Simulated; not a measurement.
# O8Se2Cd2, a composed functional: a self-consistent calculation at fixed positions

Program: an electronic-structure code (development build), plane waves with its own PAW datasets. The cell is a known structure type with other elements put in, then strained and with its atoms displaced. It was generated, and needn't be a real material.

## Input

Lengths are in Å, energies in eV and positions fractional. Keys for the starting density, mixing and convergence are left out.

```yaml
crystal:
  lattice:
    - [4.771983, -0.068662, 0.108342]
    - [-0.068968, 4.807248, -0.002392]
    - [0.151224, -0.003324, 6.739803]
  atoms:
    - { symbol: O, position: [0.338707, 0.642304, 0.01199] }
    - { symbol: O, position: [0.648994, 0.169012, 0.512171] }
    - { symbol: Se, position: [0.682518, 0.720491, 0.993071] }
    - { symbol: Se, position: [0.335699, 0.226208, 0.483844] }
    - { symbol: O, position: [0.719591, 0.028467, 0.992108] }
    - { symbol: O, position: [0.287774, 0.545618, 0.520689] }
    - { symbol: Cd, position: [0.137778, 0.257943, 0.023609] }
    - { symbol: Cd, position: [0.855072, 0.758126, 0.475298] }
    - { symbol: O, position: [0.804022, 0.612193, 0.176613] }
    - { symbol: O, position: [0.815454, 0.577436, 0.81604] }
    - { symbol: O, position: [0.216158, 0.080912, 0.684137] }
    - { symbol: O, position: [0.197297, 0.106266, 0.304666] }
kpoints:
  mp_grid: { grid: [4, 4, 3], shift: [0.0, 0.0, 0.5] }
magnetization:
  spin_polarized: false
scf:
  occupations: { method: fermi_dirac }
  lower_state_search: "off"
hamiltonian:
  pseudopotentials: { kind: paw }
  xc: { exchange: { pbe: 0.6, slater: 0.4 }, correlation: pbe }
basis:
  ecutwfc: 420
```

## Result

- Free energy: -31656.3210 eV per cell, -2638.0268 eV per atom (its zero depends on the PAW datasets)
- Energy extrapolated to zero smearing: -31656.3210 eV per cell
- Valence electrons: 120
- k-points at the start of the run: 26
- Spin: not polarised

Electrons near each atom are the smooth valence density's integral over a sphere (radii in Å: O 0.95, Se 1.40, Cd 1.40). The spheres may overlap, only waves up to 11 Å⁻¹ are summed, and the values aren't ionic charges.

| Atom | Electrons |
|---|---|
| O 1 | 5.80 |
| O 2 | 5.92 |
| Se 3 | 20.48 |
| Se 4 | 19.96 |
| O 5 | 6.05 |
| O 6 | 5.86 |
| Cd 7 | 18.76 |
| Cd 8 | 18.53 |
| O 9 | 6.08 |
| O 10 | 6.00 |
| O 11 | 5.85 |
| O 12 | 6.04 |

Long-wave Fourier components of the smooth valence density, as the integral over the cell of the density times exp(-iG·r), in electrons:

| h k l | d, Å | Re | Im |
|---|---|---|---|
| 0 0 1 | 6.735 | 0.77 | -5.16 |
| 0 1 0 | 4.806 | -1.01 | 0.04 |
| 1 0 0 | 4.767 | 7.40 | 0.58 |
| 1 0 1 | 3.976 | 1.35 | 3.81 |
| 0 1 -1 | 3.912 | -7.08 | 4.35 |
| 0 1 1 | 3.912 | -9.04 | 3.28 |
| 1 0 -1 | 3.811 | 4.33 | 9.64 |
| 1 -1 0 | 3.434 | 43.1 | -5.10 |
| 0 0 2 | 3.367 | 55.1 | 0.40 |
| 1 1 0 | 3.337 | -43.3 | -2.11 |
| 1 -1 1 | 3.100 | 1.01 | 23.5 |
| 1 1 1 | 3.028 | -0.96 | -24.4 |
| 1 -1 -1 | 3.020 | 0.72 | 34.8 |
| 1 1 -1 | 2.953 | -1.52 | -32.6 |

This state isn't known to be the ground state.
